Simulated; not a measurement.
# Ga2N2, PBEsol: a self-consistent calculation at fixed positions

Program: an electronic-structure code (development build), plane waves with its own PAW datasets. The cell is disordered. It was generated, and needn't be a real material.

## Input

Lengths are in Å, energies in eV and positions fractional. Keys for the starting density, mixing and convergence are left out.

```yaml
crystal:
  lattice:
    - [4.194644, -0.422298, -0.850019]
    - [0.589117, 2.973216, -0.846923]
    - [0.614937, 0.255286, 3.381464]
  atoms:
    - { symbol: Ga, position: [0.711986, 0.798927, 0.768435] }
    - { symbol: Ga, position: [0.190242, 0.392684, 0.075609] }
    - { symbol: "N", position: [0.23501, 0.953786, 0.520497] }
    - { symbol: "N", position: [0.695399, 0.367409, 0.216601] }
kpoints:
  mp_grid: { grid: [4, 6, 5], shift: [0.0, 0.0, 0.0] }
magnetization:
  spin_polarized: false
scf:
  occupations: { method: methfessel_paxton, width: 0.161 }
  lower_state_search: "off"
hamiltonian:
  pseudopotentials: { kind: paw }
  xc: pbesol
basis:
  ecutwfc: 420
```

## Result

- Free energy: -8241.4534 eV per cell, -2060.3633 eV per atom (its zero depends on the PAW datasets)
- Energy extrapolated to zero smearing: -8241.4535 eV per cell
- Valence electrons: 36
- k-points at the start of the run: 62
- Spin: not polarised

Electrons near each atom are the smooth valence density's integral over a sphere (radii in Å: Ga 1.40, N 1.02). The spheres may overlap, only waves up to 11 Å⁻¹ are summed, and the values aren't ionic charges.

| Atom | Electrons |
|---|---|
| Ga 1 | 12.12 |
| Ga 2 | 12.21 |
| N 3 | 4.66 |
| N 4 | 4.71 |

Long-wave Fourier components of the smooth valence density, as its integral over the cell times exp(-iG·r), in electrons:

| h k l | d, Å | Re | Im |
|---|---|---|---|
| 1 0 0 | 4.256 | 0.38 | 0.20 |
| 0 0 1 | 3.402 | 6.71 | 1.97 |
| 0 1 0 | 3.075 | -3.38 | 1.43 |
| 1 1 0 | 2.678 | -11.8 | 0.78 |
| 1 0 -1 | 2.663 | 10.5 | -0.03 |
| 1 0 1 | 2.652 | -6.46 | -4.72 |
| 0 1 -1 | 2.486 | 3.71 | -12.3 |
| 1 -1 0 | 2.341 | 7.24 | 6.69 |
| 1 1 -1 | 2.265 | -7.80 | 12.1 |
| 2 0 0 | 2.128 | -15.7 | -10.1 |
| 0 1 1 | 2.120 | -17.8 | 2.29 |
| 1 -1 1 | 2.045 | 0.68 | 14.0 |
| 1 1 1 | 1.974 | -5.85 | -1.03 |
| 2 1 0 | 1.878 | 0.63 | 0.99 |

This state isn't known to be the ground state.
